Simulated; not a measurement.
# IrW3N, PBE: a self-consistent calculation at fixed positions

Program: an electronic-structure code (development build), plane waves with its own PAW datasets. The cell is a known structure type with other elements put in, at an estimated volume. It was generated, and needn't be a real material.

## Input

Lengths are in Å, energies in eV and positions fractional. Keys for the starting density, mixing and convergence are left out.

```yaml
crystal:
  lattice:
    - [4.07594, 0.0, 0.0]
    - [0.0, 4.07594, 0.0]
    - [0.0, 0.0, 4.07594]
  atoms:
    - { symbol: Ir, position: [0.0, 0.0, 0.0], spin: 1, spin_axis: [-0.54222, 0.69575, 0.47109] }
    - { symbol: W, position: [0.0, 0.5, 0.5], spin: 1, spin_axis: [0.44186, -0.53821, -0.71769] }
    - { symbol: W, position: [0.5, 0.0, 0.5], spin: 1, spin_axis: [-0.75902, 0.34891, -0.54968] }
    - { symbol: W, position: [0.5, 0.5, 0.0], spin: 1, spin_axis: [0.15845, 0.35749, 0.92038] }
    - { symbol: "N", position: [0.5, 0.5, 0.5] }
kpoints:
  mp_grid: { grid: [5, 5, 5], shift: [0.5, 0.5, 0.5] }
magnetization:
  noncollinear: true
  spin_orbit: false
scf:
  occupations: { method: fermi_dirac }
hamiltonian:
  pseudopotentials: { kind: paw }
  xc: pbe
basis:
  ecutwfc: 420
```

## Result

- Free energy: -43474.2168 eV per cell, -8694.8434 eV per atom (its zero depends on the PAW datasets)
- Energy extrapolated to zero smearing: -43474.1533 eV per cell
- Valence electrons: 64
- k-points at the start of the run: 27
- Spin: spinor wavefunctions, with every site's spin moment under 0.01 μB

Electrons near each atom are the smooth valence density's integral over a sphere (radii in Å: Ir 1.40, W 1.40, N 1.02). The spheres may overlap, only waves up to 11 Å⁻¹ are summed, and the values aren't ionic charges.

| Atom | Electrons |
|---|---|
| Ir 1 | 16.05 |
| W 2 | 12.84 |
| W 3 | 12.84 |
| W 4 | 12.84 |
| N 5 | 5.49 |

Long-wave Fourier components of the smooth valence density, as its integral over the cell times exp(-iG·r), in electrons:

| h k l | d, Å | Re | Im |
|---|---|---|---|
| 0 0 1 | 4.076 | -0.98 | 0.00 |
| 0 1 0 | 4.076 | -0.98 | 0.00 |
| 1 0 0 | 4.076 | -0.98 | 0.00 |
| 0 1 1 | 2.882 | 5.70 | 0.00 |
| 0 1 -1 | 2.882 | 5.70 | 0.00 |
| 1 0 1 | 2.882 | 5.70 | 0.00 |
| 1 0 -1 | 2.882 | 5.70 | 0.00 |
| 1 1 0 | 2.882 | 5.70 | 0.00 |
| 1 -1 0 | 2.882 | 5.70 | 0.00 |
| 1 1 1 | 2.353 | 20.3 | 0.00 |
| 1 1 -1 | 2.353 | 20.3 | 0.00 |
| 1 -1 1 | 2.353 | 20.3 | 0.00 |
| 1 -1 -1 | 2.353 | 20.3 | 0.00 |
| 0 0 2 | 2.038 | 20.1 | 0.00 |

This state isn't known to be the ground state.
